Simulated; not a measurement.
# V2F6K2, PBE +U: a self-consistent calculation at fixed positions

Program: an electronic-structure code (development build), plane waves with its own PAW datasets. The cell is strained, with displaced atoms. It was generated, and needn't be a real material.

## Input

Lengths are in Å, energies in eV and positions fractional. Keys for the starting density, mixing and convergence are left out.

```yaml
crystal:
  lattice:
    - [4.180036, 0.042357, -4.221429]
    - [0.011776, 4.239279, -0.030582]
    - [4.087459, -0.018806, 4.128852]
  atoms:
    - { symbol: V, position: [0.003573, 0.486617, 0.492599] }
    - { symbol: V, position: [0.49952, 0.501366, 0.995139] }
    - { symbol: F, position: [0.248718, 0.495927, 0.244516] }
    - { symbol: F, position: [0.740671, 0.50828, 0.737141] }
    - { symbol: F, position: [0.253853, 0.496872, 0.749915] }
    - { symbol: F, position: [0.739388, 0.478361, 0.259674] }
    - { symbol: F, position: [0.019175, 0.999972, 0.49395] }
    - { symbol: F, position: [0.518312, 0.997903, 0.014425] }
    - { symbol: K, position: [0.986277, 0.00926, 0.995022] }
    - { symbol: K, position: [0.487231, 0.005821, 0.494112] }
kpoints:
  mp_grid: { grid: [3, 4, 3], shift: [0.5, 0.0, 0.0] }
magnetization:
  spin_polarized: true
scf:
  occupations: { method: methfessel_paxton, width: 0.0172 }
hamiltonian:
  pseudopotentials: { kind: paw }
  xc: pbe
  hubbard:
    projectors: all-electron-ortho-atomic
    sites: [{ species: V, l: d, u_eff: 1.1 }]
basis:
  ecutwfc: 420
```

## Result

- Free energy: -13759.5641 eV per cell, -1375.9564 eV per atom (its zero depends on the PAW datasets)
- Energy extrapolated to zero smearing: -13759.5641 eV per cell
- Valence electrons: 86
- k-points at the start of the run: 19
- Spin: collinear
- Total spin moment of the cell: about 0.0 μB

Electrons near each atom are the smooth valence density's integral over a sphere (radii in Å: V 1.40, F 0.96, K 1.40). The spheres may overlap, only waves up to 11 Å⁻¹ are summed, and the values aren't ionic charges. The spin moments are the program's own, from other spheres that don't overlap.

| Atom | Electrons | Spin moment, μB |
|---|---|---|
| V 1 | 12.22 | -2.21 |
| V 2 | 12.25 | 2.18 |
| F 3 | 6.73 | 0.00 |
| F 4 | 6.72 | 0.00 |
| F 5 | 6.74 | 0.01 |
| F 6 | 6.73 | 0.00 |
| F 7 | 6.72 | -0.02 |
| F 8 | 6.72 | 0.02 |
| K 9 | 7.82 | 0.00 |
| K 10 | 7.82 | 0.00 |

Long-wave Fourier components of the smooth valence density, as its integral over the cell times exp(-iG·r), in electrons:

| h k l | d, Å | Re | Im |
|---|---|---|---|
| 1 0 0 | 5.940 | -0.98 | -0.29 |
| 0 0 1 | 5.809 | -0.74 | -1.09 |
| 0 1 0 | 4.239 | -19.7 | -2.10 |
| 1 0 -1 | 4.174 | -19.6 | 1.79 |
| 1 0 1 | 4.133 | -19.5 | 1.47 |
| 1 1 0 | 3.474 | 1.06 | -0.70 |
| 0 1 -1 | 3.434 | 1.72 | 1.51 |
| 1 -1 0 | 3.428 | 0.63 | 1.31 |
| 0 1 1 | 3.414 | -0.61 | 0.12 |
| 1 1 -1 | 2.996 | 15.7 | 2.60 |
| 2 0 0 | 2.970 | 15.3 | -2.44 |
| 1 1 1 | 2.967 | 15.7 | 3.42 |
| 1 -1 -1 | 2.953 | 15.5 | 0.44 |
| 1 -1 1 | 2.951 | 15.5 | 5.22 |

This state isn't known to be the ground state.
